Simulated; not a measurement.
# MnFeSbAl, PBE: a self-consistent calculation at fixed positions

Program: an electronic-structure code (development build), plane waves with its own PAW datasets. The cell is a known structure type with other elements put in, at an estimated volume, with no exact symmetry. It was generated, and needn't be a real material.

## Input

Lengths are in Å, energies in eV and positions fractional. Keys for the starting density, mixing and convergence are left out.

```yaml
crystal:
  lattice:
    - [-0.20281414, 3.38757899, 3.14274012]
    - [3.27555409, 0.12835711, 3.22112998]
    - [3.12360356, 3.32394543, -0.09761839]
  atoms:
    - { symbol: Mn, position: [0.004117601, 5.2754e-05, 0.988552016], spin: 4.25, spin_axis: [0.0, 0.0, 1.0] }
    - { symbol: Fe, position: [0.25201828, 0.262478694, 0.245451535], spin: 3.78, spin_axis: [0.61049, 0.0, 0.79202] }
    - { symbol: Sb, position: [0.485825348, 0.518034695, 0.500386391] }
    - { symbol: Al, position: [0.736084017, 0.736592502, 0.765428029] }
kpoints:
  mp_grid: { grid: [5, 5, 5], shift: [0.0, 0.0, 0.5] }
magnetization:
  noncollinear: true
  spin_orbit: false
scf:
  occupations: { method: cold, width: 0.2328 }
hamiltonian:
  pseudopotentials: { kind: paw }
  xc: pbe
basis:
  ecutwfc: 420
```

## Result

The moments were held by a constraint that the input above leaves out: spin_locking {"lock_directions": true}.

- Free energy: -15399.6956 eV per cell, -3849.9239 eV per atom (its zero depends on the PAW datasets)
- Energy extrapolated to zero smearing: -15399.7066 eV per cell
- Valence electrons: 49
- k-points at the start of the run: 63
- Spin: spinor wavefunctions
- Total spin moment of the cell: about (1.1, 0.0, 4.5) μB

Electrons near each atom are the smooth valence density's integral over a sphere (radii in Å: Mn 1.40, Fe 1.40, Sb 1.40, Al 1.40). The spheres may overlap, only waves up to 11 Å⁻¹ are summed, and the values aren't ionic charges. The spin moments are the program's own, under a smooth weight round each atom that overlaps its neighbours', so an atom can show some of a neighbour's spin and they needn't add up to the total.

| Atom | Electrons | Spin moment (x, y, z), μB |
|---|---|---|
| Mn 1 | 14.14 | 0.00, 0.00, 3.00 |
| Fe 2 | 15.38 | 1.15, 0.00, 1.51 |
| Sb 3 | 13.15 | -0.02, 0.00, -0.04 |
| Al 4 | 2.06 | -0.02, 0.00, -0.07 |

Long-wave Fourier components of the smooth valence density, as its integral over the cell times exp(-iG·r), in electrons:

| h k l | d, Å | Re | Im |
|---|---|---|---|
| 1 0 0 | 3.854 | 1.03 | -13.1 |
| 0 1 0 | 3.819 | 0.23 | -10.6 |
| 0 0 1 | 3.736 | 1.73 | -10.9 |
| 1 1 1 | 3.719 | 2.16 | 12.5 |
| 0 1 1 | 3.298 | 7.67 | 0.30 |
| 1 0 1 | 3.294 | 7.70 | 1.16 |
| 1 1 0 | 3.232 | 7.73 | 0.46 |
| 1 -1 0 | 2.384 | 25.6 | 1.84 |
| 1 0 -1 | 2.320 | 25.0 | -0.62 |
| 2 1 1 | 2.311 | 24.9 | -0.13 |
| 0 1 -1 | 2.304 | 24.8 | -2.40 |
| 1 2 1 | 2.296 | 24.6 | -1.91 |
| 1 1 2 | 2.281 | 24.6 | 0.48 |
| 1 -1 -1 | 2.015 | 1.41 | 6.62 |
